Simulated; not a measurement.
# TiZn11F24, PBE +U: a self-consistent calculation at fixed positions

Program: an electronic-structure code (development build), plane waves with its own PAW datasets. The cell is a crystal's, with a point defect. It was generated, and needn't be a real material.

## Input

Lengths are in Å, energies in eV and positions fractional. Keys for the starting density, mixing and convergence are left out.

```yaml
crystal:
  lattice:
    - [4.68154514, 4.68154514, 0.0]
    - [-4.68154514, 4.68154514, 0.0]
    - [0.0, 0.0, 9.26945938]
  atoms:
    - { symbol: Ti, position: [0.0, 0.0, 0.0], spin: 2.0 }
    - { symbol: Zn, position: [0.0, 0.0, 0.333333333] }
    - { symbol: Zn, position: [0.0, 0.0, 0.666666667] }
    - { symbol: Zn, position: [0.5, 0.5, 0.0] }
    - { symbol: Zn, position: [0.5, 0.5, 0.333333333] }
    - { symbol: Zn, position: [0.5, 0.5, 0.666666667] }
    - { symbol: Zn, position: [0.5, 0.0, 0.166666667] }
    - { symbol: Zn, position: [0.5, 0.0, 0.5] }
    - { symbol: Zn, position: [0.5, 0.0, 0.833333333] }
    - { symbol: Zn, position: [0.0, 0.5, 0.166666667] }
    - { symbol: Zn, position: [0.0, 0.5, 0.5] }
    - { symbol: Zn, position: [0.0, 0.5, 0.833333333] }
    - { symbol: F, position: [0.306446451, 0.0, 0.0] }
    - { symbol: F, position: [0.304, 0.0, 0.333333333] }
    - { symbol: F, position: [0.304, 0.0, 0.666666667] }
    - { symbol: F, position: [0.804, 0.5, 0.0] }
    - { symbol: F, position: [0.804, 0.5, 0.333333333] }
    - { symbol: F, position: [0.804, 0.5, 0.666666667] }
    - { symbol: F, position: [0.693553549, 0.0, 0.0] }
    - { symbol: F, position: [0.696, 0.0, 0.333333333] }
    - { symbol: F, position: [0.696, 0.0, 0.666666667] }
    - { symbol: F, position: [0.196, 0.5, 0.0] }
    - { symbol: F, position: [0.196, 0.5, 0.333333333] }
    - { symbol: F, position: [0.196, 0.5, 0.666666667] }
    - { symbol: F, position: [0.5, 0.696, 0.166666667] }
    - { symbol: F, position: [0.5, 0.696, 0.5] }
    - { symbol: F, position: [0.5, 0.696, 0.833333333] }
    - { symbol: F, position: [0.0, 0.197573491, 0.168004669] }
    - { symbol: F, position: [0.0, 0.196, 0.5] }
    - { symbol: F, position: [0.0, 0.197573491, 0.831995331] }
    - { symbol: F, position: [0.5, 0.304, 0.166666667] }
    - { symbol: F, position: [0.5, 0.304, 0.5] }
    - { symbol: F, position: [0.5, 0.304, 0.833333333] }
    - { symbol: F, position: [0.0, 0.802426509, 0.168004669] }
    - { symbol: F, position: [0.0, 0.804, 0.5] }
    - { symbol: F, position: [0.0, 0.802426509, 0.831995331] }
kpoints:
  mp_grid: { grid: [3, 3, 2], shift: [0.5, 0.5, 0.5] }
magnetization:
  spin_polarized: true
scf:
  occupations: { method: fermi_dirac }
hamiltonian:
  pseudopotentials: { kind: paw }
  xc: pbe
  hubbard:
    projectors: all-electron-ortho-atomic
    sites: [{ species: Ti, l: d, u_eff: 2.72 }]
basis:
  ecutwfc: 420
```

## Result

- Free energy: -58424.8748 eV per cell, -1622.9132 eV per atom (its zero depends on the PAW datasets)
- Energy extrapolated to zero smearing: -58424.8259 eV per cell
- Valence electrons: 312
- k-points at the start of the run: 4
- Spin: collinear

Electrons near each atom are the smooth valence density's integral over a sphere (radii in Å: Ti 1.40, Zn 1.40, F 0.96). The spheres may overlap, only waves up to 11 Å⁻¹ are summed, and the values aren't ionic charges. The spin moments are the program's own, from other spheres that don't overlap.

| Atom | Electrons | Spin moment, μB |
|---|---|---|
| Ti 1 | 11.37 | 1.23 |
| Zn 2 | 11.66 | 0.00 |
| Zn 3 | 11.66 | 0.00 |
| Zn 4 | 11.65 | 0.00 |
| Zn 5 | 11.65 | 0.00 |
| Zn 6 | 11.65 | 0.00 |
| Zn 7 | 11.67 | 0.00 |
| Zn 8 | 11.66 | 0.00 |
| Zn 9 | 11.67 | 0.00 |
| Zn 10 | 11.67 | 0.00 |
| Zn 11 | 11.66 | 0.00 |
| Zn 12 | 11.67 | 0.00 |
| F 13 | 6.77 | 0.00 |
| F 14 | 6.74 | 0.00 |
| F 15 | 6.74 | 0.00 |
| F 16 | 6.74 | 0.00 |
| F 17 | 6.74 | 0.00 |
| F 18 | 6.74 | 0.00 |
| F 19 | 6.77 | 0.00 |
| F 20 | 6.74 | 0.00 |
| F 21 | 6.74 | 0.00 |
| F 22 | 6.74 | 0.00 |
| F 23 | 6.74 | 0.00 |
| F 24 | 6.74 | 0.00 |
| F 25 | 6.74 | 0.00 |
| F 26 | 6.74 | 0.00 |
| F 27 | 6.74 | 0.00 |
| F 28 | 6.77 | 0.01 |
| F 29 | 6.74 | 0.00 |
| F 30 | 6.77 | 0.01 |
| F 31 | 6.74 | 0.00 |
| F 32 | 6.74 | 0.00 |
| F 33 | 6.74 | 0.00 |
| F 34 | 6.77 | 0.01 |
| F 35 | 6.74 | 0.00 |
| F 36 | 6.77 | 0.01 |

Eigenvalues of the Hubbard occupation matrices (spin up; spin down):

- Ti 1 3d: 0.06 0.13 0.13 0.81 0.99; 0.04 0.05 0.05 0.12 0.12

Long-wave Fourier components of the smooth valence density, as its integral over the cell times exp(-iG·r), in electrons:

| h k l | d, Å | Re | Im |
|---|---|---|---|
| 0 0 1 | 9.270 | -0.46 | 0.00 |
| 0 1 0 | 6.621 | -0.64 | 0.00 |
| 1 0 0 | 6.621 | -0.54 | 0.00 |
| 0 1 1 | 5.388 | -0.69 | 0.00 |
| 0 1 -1 | 5.388 | -0.69 | 0.00 |
| 1 0 1 | 5.388 | -0.86 | 0.00 |
| 1 0 -1 | 5.388 | -0.86 | 0.00 |
| 1 1 0 | 4.681 | -1.00 | 0.00 |
| 1 -1 0 | 4.681 | -1.00 | 0.00 |
| 0 0 2 | 4.635 | -1.02 | 0.00 |
| 1 1 1 | 4.179 | -1.03 | 0.00 |
| 1 1 -1 | 4.179 | -1.03 | 0.00 |
| 1 -1 1 | 4.179 | -1.03 | 0.00 |
| 1 -1 -1 | 4.179 | -1.03 | 0.00 |

This state isn't known to be the ground state.
